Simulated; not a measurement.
# Ir2Sb2Mn2, a composed functional: a self-consistent calculation at fixed positions

Program: an electronic-structure code (development build), plane waves with its own PAW datasets. The cell is a known structure type with other elements put in, at an estimated volume. It was generated, and needn't be a real material.

## Input

Lengths are in Å, energies in eV and positions fractional. Keys for the starting density, mixing and convergence are left out.

```yaml
crystal:
  lattice:
    - [4.04291186, 0.0, 0.0]
    - [0.0, 4.04291186, 0.0]
    - [0.0, 0.0, 6.47520489]
  atoms:
    - { symbol: Ir, position: [0.0, 0.0, 0.0], spin: 1.0 }
    - { symbol: Ir, position: [0.5, 0.5, 0.0], spin: 1.0 }
    - { symbol: Sb, position: [0.0, 0.5, 0.746], spin: 0.0 }
    - { symbol: Sb, position: [0.5, 0.0, 0.254], spin: 0.0 }
    - { symbol: Mn, position: [0.0, 0.5, 0.3293], spin: 4.5 }
    - { symbol: Mn, position: [0.5, 0.0, 0.6707], spin: 4.5 }
kpoints:
  mp_grid: { grid: [5, 5, 3], shift: [0, 0, 0] }
magnetization:
  spin_polarized: true
scf:
  occupations: { method: fermi_dirac, width: 0.0187 }
hamiltonian:
  pseudopotentials: { kind: paw }
  xc:
    exchange: pbe
    correlation: pbe
    exx: { coeff: 0.46, omega: 0.299 }
basis:
  ecutwfc: 420
```

## Result

- Free energy: -44660.2481 eV per cell, -7443.3747 eV per atom (its zero depends on the PAW datasets)
- Energy extrapolated to zero smearing: -44660.2474 eV per cell
- Valence electrons: 94
- k-points at the start of the run: 12
- Spin: collinear
- Total spin moment of the cell: about 9.2 μB

Electrons near each atom are the smooth valence density's integral over a sphere (radii in Å: Ir 1.40, Sb 1.40, Mn 1.40). The spheres may overlap, only waves up to 11 Å⁻¹ are summed, and the values aren't ionic charges. The spin moments are the program's own, from other spheres that don't overlap.

| Atom | Electrons | Spin moment, μB |
|---|---|---|
| Ir 1 | 16.32 | 0.06 |
| Ir 2 | 16.32 | 0.06 |
| Sb 3 | 13.49 | -0.03 |
| Sb 4 | 13.49 | -0.03 |
| Mn 5 | 14.01 | 4.48 |
| Mn 6 | 14.01 | 4.48 |

Long-wave Fourier components of the smooth valence density, as the integral over the cell of the density times exp(-iG·r), in electrons:

| h k l | d, Å | Re | Im |
|---|---|---|---|
| 0 0 1 | 6.475 | 16.5 | 0.00 |
| 0 1 1 | 3.429 | 0.00 | -0.13 |
| 0 1 -1 | 3.429 | 0.00 | 0.13 |
| 1 0 1 | 3.429 | 0.00 | 0.13 |
| 1 0 -1 | 3.429 | 0.00 | -0.13 |
| 0 0 2 | 3.238 | -9.03 | 0.00 |
| 1 1 0 | 2.859 | -18.0 | 0.00 |
| 1 -1 0 | 2.859 | -18.0 | 0.00 |
| 1 1 1 | 2.615 | 26.6 | 0.00 |
| 1 1 -1 | 2.615 | 26.6 | 0.00 |
| 1 -1 1 | 2.615 | 26.6 | 0.00 |
| 1 -1 -1 | 2.615 | 26.6 | 0.00 |
| 0 1 2 | 2.527 | 0.00 | -14.6 |
| 0 1 -2 | 2.527 | 0.00 | 14.6 |

This state isn't known to be the ground state.
